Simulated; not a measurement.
# Sc2, PBE: a self-consistent calculation at fixed positions

Program: an electronic-structure code (development build), plane waves with its own PAW datasets. The cell is a known structure type with other elements put in, then strained and with its atoms displaced. It was generated, and needn't be a real material.

## Input

Lengths are in Å, energies in eV and positions fractional. Keys for the starting density, mixing and convergence are left out.

```yaml
crystal:
  lattice:
    - [1.507928, 2.634558, 0.072419]
    - [-1.484187, 2.620851, 0.065349]
    - [0.011544, 0.12988, 5.260456]
  atoms:
    - { symbol: Sc, position: [0.250848, 0.358458, 0.21106] }
    - { symbol: Sc, position: [0.716423, 0.564512, 0.800497] }
kpoints:
  mp_grid: { grid: [7, 7, 4], shift: [0.0, 0.5, 0.5] }
magnetization:
  spin_polarized: false
scf:
  occupations: { method: fermi_dirac }
  lower_state_search: "off"
hamiltonian:
  pseudopotentials: { kind: paw }
  xc: pbe
basis:
  ecutwfc: 420
```

## Result

- Free energy: -4270.7363 eV per cell, -2135.3681 eV per atom (its zero depends on the PAW datasets)
- Energy extrapolated to zero smearing: -4270.6846 eV per cell
- Valence electrons: 22
- k-points at the start of the run: 98
- Spin: not polarised

Electrons near each atom are the smooth valence density's integral over a sphere (radii in Å: Sc 1.40). The spheres may overlap, only waves up to 11 Å⁻¹ are summed, and the values aren't ionic charges.

| Atom | Electrons |
|---|---|
| Sc 1 | 9.82 |
| Sc 2 | 9.82 |

Long-wave Fourier components of the smooth valence density, as its integral over the cell times exp(-iG·r), in electrons:

| h k l | d, Å | Re | Im |
|---|---|---|---|
| 0 0 1 | 5.255 | 5.03 | -0.18 |
| 0 0 2 | 2.628 | -9.34 | 0.68 |
| 1 1 0 | 2.625 | -5.39 | -1.94 |
| 1 0 0 | 2.610 | -1.22 | -0.13 |
| 0 1 0 | 2.590 | -8.55 | -2.11 |
| 1 1 1 | 2.398 | 6.61 | 2.11 |
| 1 0 1 | 2.365 | -9.89 | -0.66 |
| 0 1 1 | 2.343 | -7.79 | -1.62 |
| 1 0 -1 | 2.311 | 8.97 | 1.26 |
| 0 1 -1 | 2.303 | 3.42 | 0.98 |
| 1 1 -1 | 2.302 | -8.76 | -3.51 |
| 1 1 2 | 1.906 | 6.58 | 1.84 |
| 1 0 2 | 1.879 | -3.18 | -0.10 |
| 0 1 2 | 1.865 | 2.79 | 0.48 |

This state isn't known to be the ground state.
